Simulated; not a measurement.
# MoCoBa2O6, PBE: a self-consistent calculation at fixed positions

Program: an electronic-structure code (development build), plane waves with its own PAW datasets. The cell is a known structure type with other elements put in, then strained and with its atoms displaced. It was generated, and needn't be a real material.

## Input

Lengths are in Å, energies in eV and positions fractional. Keys for the starting density, mixing and convergence are left out.

```yaml
crystal:
  lattice:
    - [0.001969, 4.053724, 4.056548]
    - [4.067554, -0.005, 4.063516]
    - [4.057354, 4.050493, 0.0052]
  atoms:
    - { symbol: Mo, position: [0.005742, 0.999423, 0.986628] }
    - { symbol: Co, position: [0.497758, 0.512838, 0.483807] }
    - { symbol: Ba, position: [0.242509, 0.237366, 0.266007] }
    - { symbol: Ba, position: [0.76508, 0.752913, 0.74343] }
    - { symbol: O, position: [0.778752, 0.219612, 0.228102] }
    - { symbol: O, position: [0.232278, 0.759175, 0.227358] }
    - { symbol: O, position: [0.232247, 0.766744, 0.755301] }
    - { symbol: O, position: [0.780837, 0.216, 0.759915] }
    - { symbol: O, position: [0.244204, 0.221701, 0.771643] }
    - { symbol: O, position: [0.754025, 0.7842, 0.228825] }
kpoints:
  mp_grid: { grid: [4, 4, 4], shift: [0.5, 0.0, 0.5] }
magnetization:
  spin_polarized: false
scf:
  occupations: { method: fermi_dirac }
  lower_state_search: "off"
hamiltonian:
  pseudopotentials: { kind: paw }
  xc: pbe
basis:
  ecutwfc: 420
```

## Result

- Free energy: -25391.6650 eV per cell, -2539.1665 eV per atom (its zero depends on the PAW datasets)
- Energy extrapolated to zero smearing: -25391.5934 eV per cell
- Valence electrons: 87
- k-points at the start of the run: 32
- Spin: not polarised

Electrons near each atom are the smooth valence density's integral over a sphere (radii in Å: Mo 1.40, Co 1.39, Ba 1.40, O 0.95). The spheres may overlap, only waves up to 11 Å⁻¹ are summed, and the values aren't ionic charges.

| Atom | Electrons |
|---|---|
| Mo 1 | 14.29 |
| Co 2 | 16.29 |
| Ba 3 | 7.42 |
| Ba 4 | 7.42 |
| O 5 | 5.72 |
| O 6 | 5.72 |
| O 7 | 5.73 |
| O 8 | 5.75 |
| O 9 | 5.72 |
| O 10 | 5.72 |

Long-wave Fourier components of the smooth valence density, as its integral over the cell times exp(-iG·r), in electrons:

| h k l | d, Å | Re | Im |
|---|---|---|---|
| 0 1 0 | 4.694 | 1.55 | 1.40 |
| 1 1 1 | 4.686 | -1.65 | 0.16 |
| 1 0 0 | 4.683 | 0.14 | -0.72 |
| 0 0 1 | 4.678 | -1.64 | -0.54 |
| 0 1 1 | 4.061 | 23.6 | 1.18 |
| 1 1 0 | 4.057 | 23.7 | -0.72 |
| 1 0 1 | 4.055 | 23.6 | 2.90 |
| 1 2 1 | 2.875 | 17.4 | 0.63 |
| 1 -1 0 | 2.872 | 17.6 | 2.41 |
| 0 1 -1 | 2.869 | 17.3 | -2.70 |
| 2 1 1 | 2.867 | 17.2 | 0.43 |
| 1 1 2 | 2.867 | 17.1 | 0.20 |
| 1 0 -1 | 2.866 | 17.1 | -1.93 |
| 0 2 1 | 2.452 | -4.97 | 0.99 |

This state isn't known to be the ground state.
